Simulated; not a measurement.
# SiMg2, r2SCAN: a self-consistent calculation at fixed positions

Program: an electronic-structure code (development build), plane waves with its own PAW datasets. The cell matches entry 1010412 of the Crystallography Open Database, at 0.951 times its volume per atom.

## Input

Lengths are in Å, energies in eV and positions fractional. Keys for the starting density, mixing and convergence are left out.

```yaml
crystal:
  lattice:
    - [0.0, 3.142359, 3.142359]
    - [3.142359, 0.0, 3.142359]
    - [3.142359, 3.142359, 0.0]
  atoms:
    - { symbol: Si, position: [0.0, 0.0, 0.0] }
    - { symbol: Mg, position: [0.25, 0.25, 0.25] }
    - { symbol: Mg, position: [0.75, 0.75, 0.75] }
kpoints:
  mp_grid: { grid: [5, 5, 5], shift: [0.0, 0.0, 0.0] }
magnetization:
  spin_polarized: false
scf:
  occupations: { method: fermi_dirac }
  lower_state_search: "off"
hamiltonian:
  pseudopotentials: { kind: paw }
  xc: r2scan
basis:
  ecutwfc: 500
```

## Result

- Free energy: -4492.4373 eV per cell, -1497.4791 eV per atom (its zero depends on the PAW datasets)
- Energy extrapolated to zero smearing: -4492.4358 eV per cell
- Valence electrons: 24
- k-points at the start of the run: 10
- Spin: not polarised

Electrons near each atom are the smooth valence density's integral over a sphere (radii in Å: Si 1.40, Mg 1.40). The spheres may overlap, only waves up to 11 Å⁻¹ are summed, and the values aren't ionic charges.

| Atom | Electrons |
|---|---|
| Si 1 | 3.44 |
| Mg 2 | 9.00 |
| Mg 3 | 9.00 |

Long-wave Fourier components of the smooth valence density, as its integral over the cell times exp(-iG·r), in electrons:

| h k l | d, Å | Re | Im |
|---|---|---|---|
| 0 1 0 | 3.628 | 1.82 | 0.00 |
| 1 0 0 | 3.628 | 1.82 | 0.00 |
| 0 0 1 | 3.628 | 1.82 | 0.00 |
| 1 1 1 | 3.628 | 1.82 | 0.00 |
| 0 1 1 | 3.142 | -13.1 | 0.00 |
| 1 0 1 | 3.142 | -13.1 | 0.00 |
| 1 1 0 | 3.142 | -13.1 | 0.00 |
| 1 -1 0 | 2.222 | 12.4 | 0.00 |
| 0 1 -1 | 2.222 | 12.4 | 0.00 |
| 1 0 -1 | 2.222 | 12.4 | 0.00 |
| 1 2 1 | 2.222 | 12.4 | 0.00 |
| 2 1 1 | 2.222 | 12.4 | 0.00 |
| 1 1 2 | 2.222 | 12.4 | 0.00 |
| 1 -1 1 | 1.895 | -0.18 | 0.00 |

This state isn't known to be the ground state.
